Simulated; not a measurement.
# LiAuGa2, r2SCAN: a self-consistent calculation at fixed positions

Program: an electronic-structure code (development build), plane waves with its own PAW datasets. The cell is a known structure type with other elements put in, then strained and with its atoms displaced. It was generated, and needn't be a real material.

## Input

Lengths are in Å, energies in eV and positions fractional. Keys for the starting density, mixing and convergence are left out.

```yaml
crystal:
  lattice:
    - [-0.17775, 2.991244, 3.184388]
    - [2.838751, -0.032917, 3.039556]
    - [2.988469, 2.99613, -0.182635]
  atoms:
    - { symbol: Li, position: [0.007523, 0.976691, 0.956615] }
    - { symbol: Au, position: [0.498409, 0.469084, 0.446951] }
    - { symbol: Ga, position: [0.297476, 0.204707, 0.309048] }
    - { symbol: Ga, position: [0.746749, 0.762364, 0.742165] }
kpoints:
  mp_grid: { grid: [5, 5, 5], shift: [0.0, 0.0, 0.0] }
magnetization:
  spin_polarized: false
scf:
  occupations: { method: fermi_dirac }
  lower_state_search: "off"
hamiltonian:
  pseudopotentials: { kind: paw }
  xc: r2scan
basis:
  ecutwfc: 500
```

## Result

- Free energy: -20948.2532 eV per cell, -5237.0633 eV per atom (its zero depends on the PAW datasets)
- Energy extrapolated to zero smearing: -20948.2318 eV per cell
- Valence electrons: 48
- k-points at the start of the run: 63
- Spin: not polarised

Electrons near each atom are the smooth valence density's integral over a sphere (radii in Å: Li 1.40, Au 1.40, Ga 1.40). The spheres may overlap, only waves up to 11 Å⁻¹ are summed, and the values aren't ionic charges.

| Atom | Electrons |
|---|---|
| Li 1 | 3.01 |
| Au 2 | 18.39 |
| Ga 3 | 12.80 |
| Ga 4 | 12.26 |

Long-wave Fourier components of the smooth valence density, as its integral over the cell times exp(-iG·r), in electrons:

| h k l | d, Å | Re | Im |
|---|---|---|---|
| 0 0 1 | 3.664 | -15.0 | -3.22 |
| 1 0 0 | 3.659 | -14.7 | 0.21 |
| 0 1 0 | 3.442 | -7.37 | -1.88 |
| 1 1 1 | 3.392 | -5.72 | -6.64 |
| 1 1 0 | 3.189 | -4.77 | 3.39 |
| 1 0 1 | 3.010 | -3.40 | 9.42 |
| 0 1 1 | 2.990 | -6.38 | 7.70 |
| 1 0 -1 | 2.306 | 25.2 | -2.93 |
| 0 1 -1 | 2.203 | 22.9 | 2.29 |
| 2 1 1 | 2.175 | 21.3 | 0.12 |
| 1 -1 0 | 2.132 | 22.4 | -5.00 |
| 1 1 2 | 2.110 | 18.5 | 2.09 |
| 1 2 1 | 2.075 | 20.8 | 4.38 |
| 1 1 -1 | 1.966 | -2.12 | 0.98 |

This state isn't known to be the ground state.
